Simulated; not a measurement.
# Mg16O16, a composed functional: a self-consistent calculation at fixed positions

Program: an electronic-structure code (development build), plane waves with its own PAW datasets. The cell is disordered. It was generated, and needn't be a real material.

## Input

Lengths are in Å, energies in eV and positions fractional. Keys for the starting density, mixing and convergence are left out.

```yaml
crystal:
  lattice:
    - [6.05349, -0.418146, -0.678112]
    - [-2.354434, 7.235477, -0.657246]
    - [1.287664, -0.02725, 7.555168]
  atoms:
    - { symbol: Mg, position: [0.52745, 0.681006, 0.187607] }
    - { symbol: Mg, position: [0.809305, 0.694602, 0.466048] }
    - { symbol: Mg, position: [0.696027, 0.227825, 0.978061] }
    - { symbol: Mg, position: [0.988764, 0.084624, 0.123472] }
    - { symbol: Mg, position: [0.177972, 0.415395, 0.034996] }
    - { symbol: Mg, position: [0.052205, 0.441673, 0.359975] }
    - { symbol: Mg, position: [0.423716, 0.825801, 0.490331] }
    - { symbol: Mg, position: [0.278175, 0.912987, 0.045886] }
    - { symbol: Mg, position: [0.903032, 0.601608, 0.137197] }
    - { symbol: Mg, position: [0.535269, 0.368173, 0.273087] }
    - { symbol: Mg, position: [0.698641, 0.127162, 0.366497] }
    - { symbol: Mg, position: [0.873983, 0.656876, 0.78633] }
    - { symbol: Mg, position: [0.394612, 0.503684, 0.570176] }
    - { symbol: Mg, position: [0.511896, 0.738323, 0.856311] }
    - { symbol: Mg, position: [0.824809, 0.014391, 0.632912] }
    - { symbol: Mg, position: [0.002378, 0.369346, 0.730518] }
    - { symbol: O, position: [0.381585, 0.277141, 0.705218] }
    - { symbol: O, position: [0.550587, 0.299293, 0.529679] }
    - { symbol: O, position: [0.130185, 0.004271, 0.44929] }
    - { symbol: O, position: [0.811776, 0.453434, 0.563181] }
    - { symbol: O, position: [0.570678, 0.453526, 0.916821] }
    - { symbol: O, position: [0.378726, 0.086319, 0.555509] }
    - { symbol: O, position: [0.49101, 0.971205, 0.748015] }
    - { symbol: O, position: [0.970785, 0.87703, 0.280167] }
    - { symbol: O, position: [0.235893, 0.806312, 0.773641] }
    - { symbol: O, position: [0.229134, 0.754417, 0.25776] }
    - { symbol: O, position: [0.347463, 0.20428, 0.047322] }
    - { symbol: O, position: [0.278583, 0.095938, 0.278656] }
    - { symbol: O, position: [0.083592, 0.921916, 0.710933] }
    - { symbol: O, position: [0.621869, 0.956167, 0.120553] }
    - { symbol: O, position: [0.170087, 0.215236, 0.555635] }
    - { symbol: O, position: [0.152706, 0.635271, 0.913449] }
kpoints:
  mp_grid: { grid: [3, 3, 3], shift: [0.5, 0.5, 0.5] }
magnetization:
  spin_polarized: false
scf:
  occupations: { method: fermi_dirac }
  lower_state_search: "off"
hamiltonian:
  pseudopotentials: { kind: paw }
  xc: { exchange: pbe, correlation: vwn5 }
basis:
  ecutwfc: 420
```

## Result

- Free energy: -40143.8435 eV per cell, -1254.4951 eV per atom (its zero depends on the PAW datasets)
- Energy extrapolated to zero smearing: -40143.6517 eV per cell
- Valence electrons: 256
- k-points at the start of the run: 14
- Spin: not polarised

Electrons near each atom are the smooth valence density's integral over a sphere (radii in Å: Mg 1.40, O 0.95). The spheres may overlap, only waves up to 11 Å⁻¹ are summed, and the values aren't ionic charges.

| Atom | Electrons |
|---|---|
| Mg 1 | 9.44 |
| Mg 2 | 9.51 |
| Mg 3 | 9.26 |
| Mg 4 | 9.48 |
| Mg 5 | 9.42 |
| Mg 6 | 9.39 |
| Mg 7 | 9.54 |
| Mg 8 | 9.68 |
| Mg 9 | 9.57 |
| Mg 10 | 9.63 |
| Mg 11 | 9.45 |
| Mg 12 | 9.65 |
| Mg 13 | 9.68 |
| Mg 14 | 9.51 |
| Mg 15 | 9.49 |
| Mg 16 | 9.47 |
| O 17 | 5.57 |
| O 18 | 5.80 |
| O 19 | 5.64 |
| O 20 | 5.79 |
| O 21 | 5.57 |
| O 22 | 5.69 |
| O 23 | 5.70 |
| O 24 | 5.74 |
| O 25 | 5.74 |
| O 26 | 5.74 |
| O 27 | 5.72 |
| O 28 | 5.67 |
| O 29 | 5.63 |
| O 30 | 5.75 |
| O 31 | 5.70 |
| O 32 | 5.83 |

Long-wave Fourier components of the smooth valence density, as its integral over the cell times exp(-iG·r), in electrons:

| h k l | d, Å | Re | Im |
|---|---|---|---|
| 0 0 1 | 7.588 | -8.42 | -4.02 |
| 0 1 0 | 7.064 | 1.53 | 2.65 |
| 1 0 0 | 5.694 | -6.71 | -11.0 |
| 0 1 -1 | 5.536 | -2.84 | 12.8 |
| 1 -1 0 | 5.494 | -6.17 | -12.8 |
| 0 1 1 | 4.869 | -9.04 | 2.36 |
| 1 -1 1 | 4.694 | -15.3 | 0.41 |
| 1 0 1 | 4.571 | 2.02 | -6.76 |
| 1 0 -1 | 4.538 | -1.14 | -4.81 |
| 1 -1 -1 | 4.240 | -8.17 | 9.36 |
| 1 1 0 | 3.817 | -3.43 | -5.89 |
| 0 0 2 | 3.794 | 3.11 | -16.7 |
| 1 -2 0 | 3.639 | -1.17 | 6.15 |
| 0 1 -2 | 3.537 | 9.85 | -4.61 |

This state isn't known to be the ground state.
